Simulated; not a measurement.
# Ca2O10RbH3, PBE: a self-consistent calculation at fixed positions

Program: an electronic-structure code (development build), plane waves with its own PAW datasets. The cell is a known structure type with other elements put in, at an estimated volume. It was generated, and needn't be a real material.

## Input

Lengths are in Å, energies in eV and positions fractional. Keys for the starting density, mixing and convergence are left out.

```yaml
crystal:
  lattice:
    - [3.702081, 0.0, 0.0]
    - [0.0, 3.702081, 0.0]
    - [0.0, 0.0, 14.438623]
  atoms:
    - { symbol: Ca, position: [0.5, 0.5, 0.146] }
    - { symbol: Ca, position: [0.5, 0.5, 0.854] }
    - { symbol: O, position: [0.0, 0.0, 0.404] }
    - { symbol: O, position: [0.0, 0.0, 0.596] }
    - { symbol: O, position: [0.0, 0.5, 0.264] }
    - { symbol: O, position: [0.5, 0.0, 0.264] }
    - { symbol: O, position: [0.0, 0.5, 0.736] }
    - { symbol: O, position: [0.5, 0.0, 0.736] }
    - { symbol: O, position: [0.0, 0.5, 0.0] }
    - { symbol: O, position: [0.5, 0.0, 0.0] }
    - { symbol: O, position: [0.0, 0.0, 0.122] }
    - { symbol: O, position: [0.0, 0.0, 0.878] }
    - { symbol: Rb, position: [0.5, 0.5, 0.5] }
    - { symbol: H, position: [0.0, 0.0, 0.0] }
    - { symbol: H, position: [0.0, 0.0, 0.2835] }
    - { symbol: H, position: [0.0, 0.0, 0.7165] }
kpoints:
  mp_grid: { grid: [5, 5, 2], shift: [0.0, 0.0, 0.5] }
magnetization:
  spin_polarized: false
scf:
  occupations: { method: fermi_dirac, width: 0.0773 }
  lower_state_search: "off"
hamiltonian:
  pseudopotentials: { kind: paw }
  xc: pbe
basis:
  ecutwfc: 420
```

## Result

- Free energy: -12594.4957 eV per cell, -787.1560 eV per atom (its zero depends on the PAW datasets)
- Energy extrapolated to zero smearing: -12594.2247 eV per cell
- Valence electrons: 92
- k-points at the start of the run: 6
- Spin: not polarised

Electrons near each atom are the smooth valence density's integral over a sphere (radii in Å: Ca 1.40, O 0.95, Rb 1.40, H 0.66). The spheres may overlap, only waves up to 11 Å⁻¹ are summed, and the values aren't ionic charges.

| Atom | Electrons |
|---|---|
| Ca 1 | 8.39 |
| Ca 2 | 8.39 |
| O 3 | 5.22 |
| O 4 | 5.22 |
| O 5 | 5.24 |
| O 6 | 5.24 |
| O 7 | 5.24 |
| O 8 | 5.24 |
| O 9 | 5.26 |
| O 10 | 5.26 |
| O 11 | 5.32 |
| O 12 | 5.32 |
| Rb 13 | 7.47 |
| H 14 | 0.37 |
| H 15 | 0.35 |
| H 16 | 0.35 |

Long-wave Fourier components of the smooth valence density, as its integral over the cell times exp(-iG·r), in electrons:

| h k l | d, Å | Re | Im |
|---|---|---|---|
| 0 0 1 | 14.439 | 12.2 | 0.00 |
| 0 0 2 | 7.219 | -4.19 | 0.00 |
| 0 0 3 | 4.813 | -7.10 | 0.00 |
| 0 1 0 | 3.702 | 2.83 | 0.00 |
| 1 0 0 | 3.702 | 2.83 | 0.00 |
| 0 0 4 | 3.610 | 5.96 | 0.00 |
| 0 1 1 | 3.586 | -3.33 | 0.00 |
| 0 1 -1 | 3.586 | -3.33 | 0.00 |
| 1 0 1 | 3.586 | -3.33 | 0.00 |
| 1 0 -1 | 3.586 | -3.33 | 0.00 |
| 0 1 2 | 3.294 | 1.75 | 0.00 |
| 0 1 -2 | 3.294 | 1.75 | 0.00 |
| 1 0 2 | 3.294 | 1.75 | 0.00 |
| 1 0 -2 | 3.294 | 1.75 | 0.00 |

This state isn't known to be the ground state.
